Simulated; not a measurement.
# Se4SiP, PBE: a self-consistent calculation at fixed positions

Program: an electronic-structure code (development build), plane waves with its own PAW datasets. The cell is a known structure type with other elements put in, at an estimated volume. It was generated, and needn't be a real material.

## Input

Lengths are in Å, energies in eV and positions fractional. Keys for the starting density, mixing and convergence are left out.

```yaml
crystal:
  lattice:
    - [0.0, 5.850265, 0.0]
    - [5.850265, 0.0, 0.0]
    - [2.925132, 2.925132, -4.712048]
  atoms:
    - { symbol: Se, position: [0.3691, 0.4359, 0.7396] }
    - { symbol: Se, position: [0.5641, 0.1087, 0.2604] }
    - { symbol: Se, position: [0.8913, 0.8245, 0.7396] }
    - { symbol: Se, position: [0.1755, 0.6309, 0.2604] }
    - { symbol: Si, position: [0.0, 0.0, 0.0] }
    - { symbol: P, position: [0.25, 0.75, 0.5] }
kpoints:
  mp_grid: { grid: [4, 4, 4], shift: [0.0, 0.0, 0.0] }
magnetization:
  spin_polarized: false
scf:
  occupations: { method: fermi_dirac }
  lower_state_search: "off"
hamiltonian:
  pseudopotentials: { kind: paw }
  xc: pbe
basis:
  ecutwfc: 420
```

## Result

- Free energy: -23267.3324 eV per cell, -3877.8887 eV per atom (its zero depends on the PAW datasets)
- Energy extrapolated to zero smearing: -23267.2871 eV per cell
- Valence electrons: 73
- k-points at the start of the run: 14
- Spin: not polarised

Electrons near each atom are the smooth valence density's integral over a sphere (radii in Å: Se 1.40, Si 1.40, P 1.39). The spheres may overlap, only waves up to 11 Å⁻¹ are summed, and the values aren't ionic charges.

| Atom | Electrons |
|---|---|
| Se 1 | 15.09 |
| Se 2 | 15.09 |
| Se 3 | 15.09 |
| Se 4 | 15.09 |
| Si 5 | 2.97 |
| P 6 | 5.55 |

Long-wave Fourier components of the smooth valence density, as its integral over the cell times exp(-iG·r), in electrons:

| h k l | d, Å | Re | Im |
|---|---|---|---|
| 0 1 0 | 4.970 | -2.76 | 11.5 |
| 0 1 1 | 4.970 | -2.76 | -11.5 |
| 1 0 0 | 4.970 | -2.76 | -11.5 |
| 1 0 1 | 4.970 | -2.76 | 11.5 |
| 0 0 1 | 4.712 | -4.50 | 0.00 |
| 1 1 1 | 4.137 | -2.10 | 0.00 |
| 1 -1 0 | 4.137 | -2.10 | 0.00 |
| 1 1 0 | 3.109 | 2.97 | 41.6 |
| 1 1 2 | 3.109 | 2.97 | -41.6 |
| 1 -1 1 | 3.109 | 2.97 | 41.6 |
| 1 -1 -1 | 3.109 | 2.97 | -41.6 |
| 0 2 1 | 2.925 | -35.0 | 0.00 |
| 2 0 1 | 2.925 | -35.0 | 0.00 |
| 1 0 -1 | 2.768 | 5.06 | -4.18 |

This state isn't known to be the ground state.
